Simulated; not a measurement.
# HoBi, a composed functional: a self-consistent calculation at fixed positions

Program: an electronic-structure code (development build), plane waves with its own PAW datasets. The cell is a known structure type with other elements put in, at an estimated volume. It was generated, and needn't be a real material.

## Input

Lengths are in Å, energies in eV and positions fractional. Keys for the starting density, mixing and convergence are left out.

```yaml
crystal:
  lattice:
    - [0.0, 3.089841, 3.089841]
    - [3.089841, 0.0, 3.089841]
    - [3.089841, 3.089841, 0.0]
  atoms:
    - { symbol: Ho, position: [0.0, 0.0, 0.0] }
    - { symbol: Bi, position: [0.5, 0.5, 0.5] }
kpoints:
  mp_grid: { grid: [5, 5, 5], shift: [0.0, 0.0, 0.0] }
magnetization:
  spin_polarized: false
scf:
  occupations: { method: fermi_dirac }
  lower_state_search: standard
hamiltonian:
  pseudopotentials: { kind: paw }
  xc: { exchange: r2scan, correlation: pbesol }
basis:
  ecutwfc: 500
```

## Result

- Free energy: -23767.0312 eV per cell, -11883.5156 eV per atom (its zero depends on the PAW datasets)
- Energy extrapolated to zero smearing: -23766.8480 eV per cell
- Valence electrons: 36
- k-points at the start of the run: 63 (the crystal's symmetry wasn't imposed)
- Spin: not polarised

Electrons near each atom are the smooth valence density's integral over a sphere (radii in Å: Ho 1.40, Bi 1.40). The spheres may overlap, only waves up to 11 Å⁻¹ are summed, and the values aren't ionic charges.

| Atom | Electrons |
|---|---|
| Ho 1 | 18.89 |
| Bi 2 | 13.17 |

Long-wave Fourier components of the smooth valence density, as its integral over the cell times exp(-iG·r), in electrons:

| h k l | d, Å | Re | Im |
|---|---|---|---|
| 0 0 1 | 3.568 | 5.55 | 0.00 |
| 0 1 0 | 3.568 | 5.55 | 0.00 |
| 1 0 0 | 3.568 | 5.55 | 0.00 |
| 1 1 1 | 3.568 | 5.55 | 0.00 |
| 0 1 1 | 3.090 | 22.0 | 0.00 |
| 1 0 1 | 3.090 | 22.0 | 0.00 |
| 1 1 0 | 3.090 | 22.0 | 0.00 |
| 0 1 -1 | 2.185 | 15.4 | 0.00 |
| 1 0 -1 | 2.185 | 15.4 | 0.00 |
| 1 1 2 | 2.185 | 15.4 | 0.00 |
| 1 2 1 | 2.185 | 15.4 | 0.00 |
| 1 -1 0 | 2.185 | 15.4 | 0.00 |
| 2 1 1 | 2.185 | 15.4 | 0.00 |
| 0 1 2 | 1.863 | 4.91 | 0.00 |

This state isn't known to be the ground state.
